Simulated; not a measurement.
# Ir6Rb2Sn, r2SCAN: a self-consistent calculation at fixed positions

Program: an electronic-structure code (development build), plane waves with its own PAW datasets. The cell is a known structure type with other elements put in, at an estimated volume. It was generated, and needn't be a real material.

## Input

Lengths are in Å, energies in eV and positions fractional. Keys for the starting density, mixing and convergence are left out.

```yaml
crystal:
  lattice:
    - [0.0, 4.759562, 4.759562]
    - [4.759562, 0.0, 4.759562]
    - [4.759562, 4.759562, 0.0]
  atoms:
    - { symbol: Ir, position: [0.75, 0.25, 0.25] }
    - { symbol: Ir, position: [0.25, 0.75, 0.25] }
    - { symbol: Ir, position: [0.25, 0.75, 0.75] }
    - { symbol: Ir, position: [0.75, 0.25, 0.75] }
    - { symbol: Ir, position: [0.25, 0.25, 0.75] }
    - { symbol: Ir, position: [0.75, 0.75, 0.25] }
    - { symbol: Rb, position: [0.25, 0.25, 0.25] }
    - { symbol: Rb, position: [0.75, 0.75, 0.75] }
    - { symbol: Sn, position: [0.0, 0.0, 0.0] }
kpoints:
  mp_grid: { grid: [4, 4, 4], shift: [0.0, 0.0, 0.0] }
magnetization:
  spin_polarized: false
scf:
  occupations: { method: fermi_dirac, width: 0.0118 }
  lower_state_search: "off"
hamiltonian:
  pseudopotentials: { kind: paw }
  xc: r2scan
basis:
  ecutwfc: 500
```

## Result

- Free energy: -84268.7258 eV per cell, -9363.1918 eV per atom (its zero depends on the PAW datasets)
- Energy extrapolated to zero smearing: -84268.7213 eV per cell
- Valence electrons: 134
- k-points at the start of the run: 8
- Spin: not polarised

Electrons near each atom are the smooth valence density's integral over a sphere (radii in Å: Ir 1.40, Rb 1.40, Sn 1.40). The spheres may overlap, only waves up to 11 Å⁻¹ are summed, and the values aren't ionic charges.

| Atom | Electrons |
|---|---|
| Ir 1 | 15.67 |
| Ir 2 | 15.67 |
| Ir 3 | 15.67 |
| Ir 4 | 15.67 |
| Ir 5 | 15.67 |
| Ir 6 | 15.67 |
| Rb 7 | 7.55 |
| Rb 8 | 7.55 |
| Sn 9 | 13.56 |

Long-wave Fourier components of the smooth valence density, as its integral over the cell times exp(-iG·r), in electrons:

| h k l | d, Å | Re | Im |
|---|---|---|---|
| 0 0 1 | 5.496 | 11.6 | 0.00 |
| 0 1 0 | 5.496 | 11.6 | 0.00 |
| 1 0 0 | 5.496 | 11.6 | 0.00 |
| 1 1 1 | 5.496 | 11.6 | 0.00 |
| 0 1 1 | 4.760 | 25.3 | 0.00 |
| 1 0 1 | 4.760 | 25.3 | 0.00 |
| 1 1 0 | 4.760 | 25.3 | 0.00 |
| 0 1 -1 | 3.365 | -3.55 | 0.00 |
| 1 0 -1 | 3.365 | -3.55 | 0.00 |
| 1 1 2 | 3.365 | -3.55 | 0.00 |
| 1 2 1 | 3.365 | -3.55 | 0.00 |
| 1 -1 0 | 3.365 | -3.55 | 0.00 |
| 2 1 1 | 3.365 | -3.55 | 0.00 |
| 0 1 2 | 2.870 | 7.78 | 0.00 |

This state isn't known to be the ground state.
